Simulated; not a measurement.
# La3NAl, a composed functional: a self-consistent calculation at fixed positions

Program: an electronic-structure code (development build), plane waves with its own PAW datasets. The cell is a known structure type with other elements put in, at an estimated volume, with no exact symmetry. It was generated, and needn't be a real material.

## Input

Lengths are in Å, energies in eV and positions fractional. Keys for the starting density, mixing and convergence are left out.

```yaml
crystal:
  lattice:
    - [4.81224529, 0.02555539, -0.04353158]
    - [0.02555539, 4.90678307, -0.02706097]
    - [-0.04353158, -0.02706097, 4.75446595]
  atoms:
    - { symbol: La, position: [0.511382, 0.486483, 0.000304] }
    - { symbol: La, position: [0.994841, 0.50086, 0.491463] }
    - { symbol: La, position: [0.492712, 0.009349, 0.498519] }
    - { symbol: "N", position: [0.497935, 0.509867, 0.508276] }
    - { symbol: Al, position: [0.016418, 0.993527, 0.003474] }
kpoints:
  mp_grid: { grid: [4, 4, 4], shift: [0.5, 0.5, 0.0] }
magnetization:
  spin_polarized: false
scf:
  occupations: { method: fermi_dirac }
  lower_state_search: "off"
hamiltonian:
  pseudopotentials: { kind: paw }
  xc:
    exchange: { pbe: { weight: 1.0, kappa: 0.853, mu: 0.1536 } }
    correlation: { pbe: { weight: 1.0, beta: 0.0881 } }
basis:
  ecutwfc: 420
```

## Result

- Free energy: -19431.5179 eV per cell, -3886.3036 eV per atom (its zero depends on the PAW datasets)
- Energy extrapolated to zero smearing: -19431.4834 eV per cell
- Valence electrons: 41
- k-points at the start of the run: 32
- Spin: not polarised

Electrons near each atom are the smooth valence density's integral over a sphere (radii in Å: La 1.40, N 1.02, Al 1.40). The spheres may overlap, only waves up to 11 Å⁻¹ are summed, and the values aren't ionic charges.

| Atom | Electrons |
|---|---|
| La 1 | 8.47 |
| La 2 | 8.44 |
| La 3 | 8.41 |
| N 4 | 4.98 |
| Al 5 | 1.96 |

Long-wave Fourier components of the smooth valence density, as its integral over the cell times exp(-iG·r), in electrons:

| h k l | d, Å | Re | Im |
|---|---|---|---|
| 0 1 0 | 4.906 | -9.96 | -0.66 |
| 1 0 0 | 4.811 | -9.87 | 0.18 |
| 0 0 1 | 4.754 | -9.81 | -0.27 |
| 1 1 0 | 3.453 | -0.25 | -0.25 |
| 0 1 -1 | 3.433 | -0.23 | -0.36 |
| 1 -1 0 | 3.418 | -0.28 | -1.30 |
| 1 0 -1 | 3.413 | -0.26 | 0.80 |
| 0 1 1 | 3.395 | -0.24 | -0.35 |
| 1 0 1 | 3.351 | -0.22 | -0.06 |
| 1 1 -1 | 2.822 | 7.73 | -0.15 |
| 1 -1 -1 | 2.782 | 7.41 | -0.70 |
| 1 -1 1 | 2.768 | 7.26 | 0.04 |
| 1 1 1 | 2.767 | 7.34 | 0.59 |
| 0 2 0 | 2.453 | 10.8 | -0.23 |

This state isn't known to be the ground state.
